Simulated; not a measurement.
# InNSc3, HSE06: a self-consistent calculation at fixed positions

Program: an electronic-structure code (development build), plane waves with its own PAW datasets. The cell matches entry 1533894 of the Crystallography Open Database, at 1.038 times its volume per atom.

## Input

Lengths are in Å, energies in eV and positions fractional. Keys for the starting density, mixing and convergence are left out.

```yaml
crystal:
  lattice:
    - [4.504315, 0.0, 0.0]
    - [0.0, 4.504315, 0.0]
    - [0.0, 0.0, 4.504315]
  atoms:
    - { symbol: In, position: [0.0, 0.0, 0.0] }
    - { symbol: "N", position: [0.5, 0.5, 0.5] }
    - { symbol: Sc, position: [0.5, 0.5, 0.0] }
    - { symbol: Sc, position: [0.0, 0.5, 0.5] }
    - { symbol: Sc, position: [0.5, 0.0, 0.5] }
kpoints:
  mp_grid: { grid: [2, 2, 2], shift: [0, 0, 0] }
magnetization:
  spin_polarized: false
scf:
  occupations: { method: fermi_dirac }
hamiltonian:
  pseudopotentials: { kind: paw }
  xc: hse06
basis:
  ecutwfc: 420
```

## Result

The hybrid ran on the mesh above. Its free energy and density were then corrected to a 4×4×4 mesh, by adding the change that a PBE run showed between the two meshes.

- Free energy: -12399.3283 eV per cell, -2479.8657 eV per atom (its zero depends on the PAW datasets)
- Valence electrons: 51
- k-points at the start of the run: 4
- Spin: not polarised

Electrons near each atom are the smooth valence density's integral over a sphere (radii in Å: In 1.40, N 1.02, Sc 1.40). The spheres may overlap, only waves up to 11 Å⁻¹ are summed, and the values aren't ionic charges.

| Atom | Electrons |
|---|---|
| In 1 | 11.63 |
| N 2 | 4.91 |
| Sc 3 | 9.60 |
| Sc 4 | 9.60 |
| Sc 5 | 9.60 |

Long-wave Fourier components of the smooth valence density, as its integral over the cell times exp(-iG·r), in electrons:

| h k l | d, Å | Re | Im |
|---|---|---|---|
| 0 0 1 | 4.504 | -2.50 | 0.00 |
| 0 1 0 | 4.504 | -2.50 | 0.00 |
| 1 0 0 | 4.504 | -2.50 | 0.00 |
| 0 1 1 | 3.185 | 5.04 | 0.00 |
| 0 1 -1 | 3.185 | 5.04 | 0.00 |
| 1 0 1 | 3.185 | 5.04 | 0.00 |
| 1 0 -1 | 3.185 | 5.04 | 0.00 |
| 1 1 0 | 3.185 | 5.04 | 0.00 |
| 1 -1 0 | 3.185 | 5.04 | 0.00 |
| 1 1 1 | 2.601 | 20.0 | 0.00 |
| 1 1 -1 | 2.601 | 20.0 | 0.00 |
| 1 -1 1 | 2.601 | 20.0 | 0.00 |
| 1 -1 -1 | 2.601 | 20.0 | 0.00 |
| 0 0 2 | 2.252 | 22.2 | 0.00 |

This state isn't known to be the ground state.
